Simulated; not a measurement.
# Y2Cl2Ti2O8, r2SCAN: a self-consistent calculation at fixed positions

Program: an electronic-structure code (development build), plane waves with its own PAW datasets. The cell is a known structure type with other elements put in, at an estimated volume. It was generated, and needn't be a real material.

## Input

Lengths are in Å, energies in eV and positions fractional. Keys for the starting density, mixing and convergence are left out.

```yaml
crystal:
  lattice:
    - [5.076723, 3.590353, 0.0]
    - [5.076723, -3.590353, 0.0]
    - [2.00006, 0.0, -6.48919]
  atoms:
    - { symbol: "Y", position: [0.22105, 0.22105, 0.88962] }
    - { symbol: "Y", position: [0.77895, 0.77895, 0.11038] }
    - { symbol: Cl, position: [0.00979, 0.00979, 0.23778] }
    - { symbol: Cl, position: [0.99021, 0.99021, 0.76222] }
    - { symbol: Ti, position: [0.36315, 0.36315, 0.2692] }
    - { symbol: Ti, position: [0.63685, 0.63685, 0.7308] }
    - { symbol: O, position: [0.2958, 0.2958, 0.5338] }
    - { symbol: O, position: [0.7042, 0.7042, 0.4662] }
    - { symbol: O, position: [0.4583, 0.4583, 0.797] }
    - { symbol: O, position: [0.5417, 0.5417, 0.203] }
    - { symbol: O, position: [0.50958, 0.88778, 0.8468] }
    - { symbol: O, position: [0.11222, 0.49042, 0.1532] }
    - { symbol: O, position: [0.49042, 0.11222, 0.1532] }
    - { symbol: O, position: [0.88778, 0.50958, 0.8468] }
kpoints:
  mp_grid: { grid: [3, 3, 3], shift: [0.0, 0.0, 0.5] }
magnetization:
  spin_polarized: false
scf:
  occupations: { method: fermi_dirac, width: 0.0248 }
  lower_state_search: "off"
hamiltonian:
  pseudopotentials: { kind: paw }
  xc: r2scan
basis:
  ecutwfc: 500
```

## Result

- Free energy: -19456.2079 eV per cell, -1389.7291 eV per atom (its zero depends on the PAW datasets)
- Energy extrapolated to zero smearing: -19456.1895 eV per cell
- Valence electrons: 108
- k-points at the start of the run: 10
- Spin: not polarised

Electrons near each atom are the smooth valence density's integral over a sphere (radii in Å: Y 1.40, Cl 1.28, Ti 1.40, O 0.95). The spheres may overlap, only waves up to 11 Å⁻¹ are summed, and the values aren't ionic charges.

| Atom | Electrons |
|---|---|
| Y 1 | 8.85 |
| Y 2 | 8.85 |
| Cl 3 | 6.18 |
| Cl 4 | 6.18 |
| Ti 5 | 13.23 |
| Ti 6 | 13.23 |
| O 7 | 5.64 |
| O 8 | 5.64 |
| O 9 | 5.63 |
| O 10 | 5.63 |
| O 11 | 5.69 |
| O 12 | 5.69 |
| O 13 | 5.69 |
| O 14 | 5.69 |

Long-wave Fourier components of the smooth valence density, as its integral over the cell times exp(-iG·r), in electrons:

| h k l | d, Å | Re | Im |
|---|---|---|---|
| 0 0 1 | 6.489 | 17.3 | 0.00 |
| 0 1 0 | 5.772 | -15.0 | 0.00 |
| 1 0 0 | 5.772 | -15.0 | 0.00 |
| 1 1 0 | 4.851 | -23.6 | 0.00 |
| 0 1 1 | 4.745 | -3.62 | 0.00 |
| 1 0 1 | 4.745 | -3.62 | 0.00 |
| 1 1 1 | 4.587 | 16.5 | 0.00 |
| 0 1 -1 | 3.980 | 8.94 | 0.00 |
| 1 0 -1 | 3.980 | 8.94 | 0.00 |
| 1 -1 0 | 3.590 | 42.6 | 0.00 |
| 1 1 -1 | 3.431 | -27.2 | 0.00 |
| 0 0 2 | 3.245 | -26.1 | 0.00 |
| 1 1 2 | 3.161 | -5.44 | 0.00 |
| 1 -1 1 | 3.142 | -6.66 | 0.00 |

This state isn't known to be the ground state.
